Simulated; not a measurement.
# Na6S8Sb2, r2SCAN: a self-consistent calculation at fixed positions

Program: an electronic-structure code (development build), plane waves with its own PAW datasets. The cell is strained, with displaced atoms. It was generated, and needn't be a real material. It carries a charge of -1 e.

## Input

Lengths are in Å, energies in eV and positions fractional. Keys for the starting density, mixing and convergence are left out.

```yaml
crystal:
  lattice:
    - [7.188158, 0.014965, 0.006788]
    - [0.014965, 7.053166, 0.0059]
    - [0.006906, 0.006002, 7.062505]
  atoms:
    - { symbol: Na, position: [0.997907, 0.492427, 0.058849] }
    - { symbol: Na, position: [0.48942, 0.998746, 0.950224] }
    - { symbol: Na, position: [0.494478, 0.997119, 0.429279] }
    - { symbol: Na, position: [0.001032, 0.49845, 0.557997] }
    - { symbol: Na, position: [0.019406, 7.8e-05, 0.500438] }
    - { symbol: Na, position: [0.494714, 0.511277, 0.000385] }
    - { symbol: S, position: [0.199597, 0.170283, 0.177144] }
    - { symbol: S, position: [0.174042, 0.787666, 0.811591] }
    - { symbol: S, position: [0.813877, 0.844997, 0.180859] }
    - { symbol: S, position: [0.819109, 0.195697, 0.827434] }
    - { symbol: S, position: [0.70066, 0.334514, 0.31068] }
    - { symbol: S, position: [0.663241, 0.691707, 0.68425] }
    - { symbol: S, position: [0.301368, 0.677572, 0.319558] }
    - { symbol: S, position: [0.324361, 0.295221, 0.677283] }
    - { symbol: Sb, position: [0.01274, 0.007151, 0.999579] }
    - { symbol: Sb, position: [0.49217, 0.508196, 0.501615] }
kpoints:
  mp_grid: { grid: [3, 3, 3], shift: [0.5, 0.5, 0.5] }
magnetization:
  spin_polarized: false
scf:
  occupations: { method: fermi_dirac, width: 0.0212 }
  lower_state_search: "off"
hamiltonian:
  pseudopotentials: { kind: paw }
  xc: r2scan
total_charge: -1
basis:
  ecutwfc: 500
```

## Result

- Free energy: -29183.1821 eV per cell, -1823.9489 eV per atom (its zero depends on the PAW datasets)
- Energy extrapolated to zero smearing: -29183.1737 eV per cell
- Valence electrons: 133
- k-points at the start of the run: 14
- Spin: not polarised

Electrons near each atom are the smooth valence density's integral over a sphere (radii in Å: Na 1.40, S 1.32, Sb 1.40). The spheres may overlap, only waves up to 11 Å⁻¹ are summed, and the values aren't ionic charges.

| Atom | Electrons |
|---|---|
| Na 1 | 8.25 |
| Na 2 | 8.24 |
| Na 3 | 8.25 |
| Na 4 | 8.24 |
| Na 5 | 8.23 |
| Na 6 | 8.23 |
| S 7 | 5.57 |
| S 8 | 5.42 |
| S 9 | 5.50 |
| S 10 | 5.45 |
| S 11 | 5.40 |
| S 12 | 5.52 |
| S 13 | 5.52 |
| S 14 | 5.45 |
| Sb 15 | 13.69 |
| Sb 16 | 13.64 |

Long-wave Fourier components of the smooth valence density, as the integral over the cell of the density times exp(-iG·r), in electrons:

| h k l | d, Å | Re | Im |
|---|---|---|---|
| 1 0 0 | 7.188 | -0.10 | -3.95 |
| 0 0 1 | 7.062 | 0.76 | -0.93 |
| 0 1 0 | 7.053 | 0.17 | 0.32 |
| 1 1 0 | 5.045 | 14.5 | -3.94 |
| 1 0 1 | 5.043 | 14.4 | 1.14 |
| 1 0 -1 | 5.033 | 13.6 | 0.72 |
| 1 -1 0 | 5.024 | 13.0 | 0.46 |
| 0 1 1 | 4.995 | 14.2 | -3.06 |
| 0 1 -1 | 4.986 | 15.1 | 0.10 |
| 1 1 1 | 4.110 | -0.14 | -0.26 |
| 1 1 -1 | 4.100 | 0.14 | -1.28 |
| 1 -1 1 | 4.094 | -0.61 | 1.16 |
| 1 -1 -1 | 4.093 | -0.33 | -0.54 |
| 2 0 0 | 3.594 | 43.2 | -0.27 |

This state isn't known to be the ground state.
